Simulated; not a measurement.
# CaMgC2O6, r2SCAN: a self-consistent calculation at fixed positions

Program: an electronic-structure code (development build), plane waves with its own PAW datasets. The cell matches entry 9001011 of the Crystallography Open Database, at 1.039 times its volume per atom.

## Input

Lengths are in Å, energies in eV and positions fractional. Keys for the starting density, mixing and convergence are left out.

```yaml
crystal:
  lattice:
    - [2.442476, 4.230485, 0.0]
    - [-2.442476, 4.230485, 0.0]
    - [0.0, -2.820323, 5.478706]
  atoms:
    - { symbol: Ca, position: [0.0, 0.0, 0.0] }
    - { symbol: Mg, position: [0.5, 0.5, 0.5] }
    - { symbol: C, position: [0.24327, 0.24327, 0.72981] }
    - { symbol: C, position: [0.75673, 0.75673, 0.27019] }
    - { symbol: O, position: [0.4889, 0.9623, 0.7329] }
    - { symbol: O, position: [0.2817, 0.4889, 0.7329] }
    - { symbol: O, position: [0.9623, 0.2817, 0.7329] }
    - { symbol: O, position: [0.5111, 0.0377, 0.2671] }
    - { symbol: O, position: [0.7183, 0.5111, 0.2671] }
    - { symbol: O, position: [0.0377, 0.7183, 0.2671] }
kpoints:
  mp_grid: { grid: [5, 5, 4], shift: [0.0, 0.0, 0.0] }
magnetization:
  spin_polarized: false
scf:
  occupations: { method: gaussian, width: 0.0141 }
  lower_state_search: "off"
hamiltonian:
  pseudopotentials: { kind: paw }
  xc: r2scan
basis:
  ecutwfc: 500
```

## Result

- Free energy: -7670.4697 eV per cell, -767.0470 eV per atom (its zero depends on the PAW datasets)
- Energy extrapolated to zero smearing: -7670.4697 eV per cell
- Valence electrons: 64
- k-points at the start of the run: 51
- Spin: not polarised

Electrons near each atom are the smooth valence density's integral over a sphere (radii in Å: Ca 1.40, Mg 1.40, C 1.06, O 0.95). The spheres may overlap, only waves up to 11 Å⁻¹ are summed, and the values aren't ionic charges.

| Atom | Electrons |
|---|---|
| Ca 1 | 8.39 |
| Mg 2 | 9.30 |
| C 3 | 5.82 |
| C 4 | 5.82 |
| O 5 | 5.99 |
| O 6 | 5.99 |
| O 7 | 5.99 |
| O 8 | 5.99 |
| O 9 | 5.99 |
| O 10 | 5.99 |

Long-wave Fourier components of the smooth valence density, as its integral over the cell times exp(-iG·r), in electrons:

| h k l | d, Å | Re | Im |
|---|---|---|---|
| 0 0 1 | 5.479 | -5.08 | 0.00 |
| 0 1 0 | 4.097 | -3.12 | 0.00 |
| 1 0 0 | 4.097 | -3.12 | 0.00 |
| 1 1 -1 | 4.097 | -3.12 | 0.00 |
| 0 1 -1 | 3.761 | 1.51 | 0.00 |
| 1 1 0 | 3.761 | 1.51 | 0.00 |
| 1 0 -1 | 3.761 | 1.51 | 0.00 |
| 0 1 1 | 2.947 | 23.7 | 0.00 |
| 1 0 1 | 2.947 | 23.7 | 0.00 |
| 1 1 -2 | 2.947 | 23.7 | 0.00 |
| 0 0 2 | 2.739 | -16.4 | 0.00 |
| 1 1 1 | 2.596 | 2.15 | 0.00 |
| 0 1 -2 | 2.596 | 2.15 | 0.00 |
| 1 0 -2 | 2.596 | 2.15 | 0.00 |

This state isn't known to be the ground state.
